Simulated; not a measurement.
# Zn4Th, a composed functional: a self-consistent calculation at fixed positions

Program: an electronic-structure code (development build), plane waves with its own PAW datasets. The cell matches entry 1539781 of the Crystallography Open Database, at 1.004 times its volume per atom.

## Input

Lengths are in Å, energies in eV and positions fractional. Keys for the starting density, mixing and convergence are left out.

```yaml
crystal:
  lattice:
    - [-2.13916084, 2.13916084, 5.18595064]
    - [2.13916084, -2.13916084, 5.18595064]
    - [2.13916084, 2.13916084, -5.18595064]
  atoms:
    - { symbol: Zn, position: [0.75, 0.25, 0.5] }
    - { symbol: Zn, position: [0.25, 0.75, 0.5] }
    - { symbol: Zn, position: [0.38, 0.38, 0.0] }
    - { symbol: Zn, position: [0.62, 0.62, 0.0] }
    - { symbol: Th, position: [0.0, 0.0, 0.0] }
kpoints:
  mp_grid: { grid: [5, 5, 6], shift: [0.5, 0.5, 0.0] }
magnetization:
  spin_polarized: false
scf:
  occupations: { method: fermi_dirac }
  lower_state_search: "off"
hamiltonian:
  pseudopotentials: { kind: paw }
  xc:
    exchange: { pbe: { weight: 1.0, kappa: 0.466, mu: 0.139 } }
    correlation: pbe
basis:
  ecutwfc: 420
```

## Result

- Free energy: -26179.9081 eV per cell, -5235.9816 eV per atom (its zero depends on the PAW datasets)
- Energy extrapolated to zero smearing: -26179.8601 eV per cell
- Valence electrons: 60
- k-points at the start of the run: 48
- Spin: not polarised

Electrons near each atom are the smooth valence density's integral over a sphere (radii in Å: Zn 1.40, Th 1.40). The spheres may overlap, only waves up to 11 Å⁻¹ are summed, and the values aren't ionic charges.

| Atom | Electrons |
|---|---|
| Zn 1 | 11.39 |
| Zn 2 | 11.39 |
| Zn 3 | 11.53 |
| Zn 4 | 11.53 |
| Th 5 | 8.37 |

Long-wave Fourier components of the smooth valence density, as its integral over the cell times exp(-iG·r), in electrons:

| h k l | d, Å | Re | Im |
|---|---|---|---|
| 1 1 -1 | 5.186 | -11.7 | 0.00 |
| 0 1 0 | 3.955 | -8.14 | 0.00 |
| 0 1 -1 | 3.955 | -8.14 | 0.00 |
| 1 0 0 | 3.955 | -8.14 | 0.00 |
| 1 0 -1 | 3.955 | -8.14 | 0.00 |
| 0 0 1 | 3.025 | 3.67 | 0.00 |
| 1 -1 0 | 3.025 | 3.68 | 0.00 |
| 1 2 -2 | 2.689 | 13.0 | 0.00 |
| 1 2 -1 | 2.689 | 13.0 | 0.00 |
| 2 1 -2 | 2.689 | 13.0 | 0.00 |
| 2 1 -1 | 2.689 | 13.0 | 0.00 |
| 0 2 -1 | 2.613 | 19.1 | 0.00 |
| 1 1 0 | 2.613 | 19.1 | 0.00 |
| 1 1 -2 | 2.613 | 19.1 | 0.00 |

This state isn't known to be the ground state.
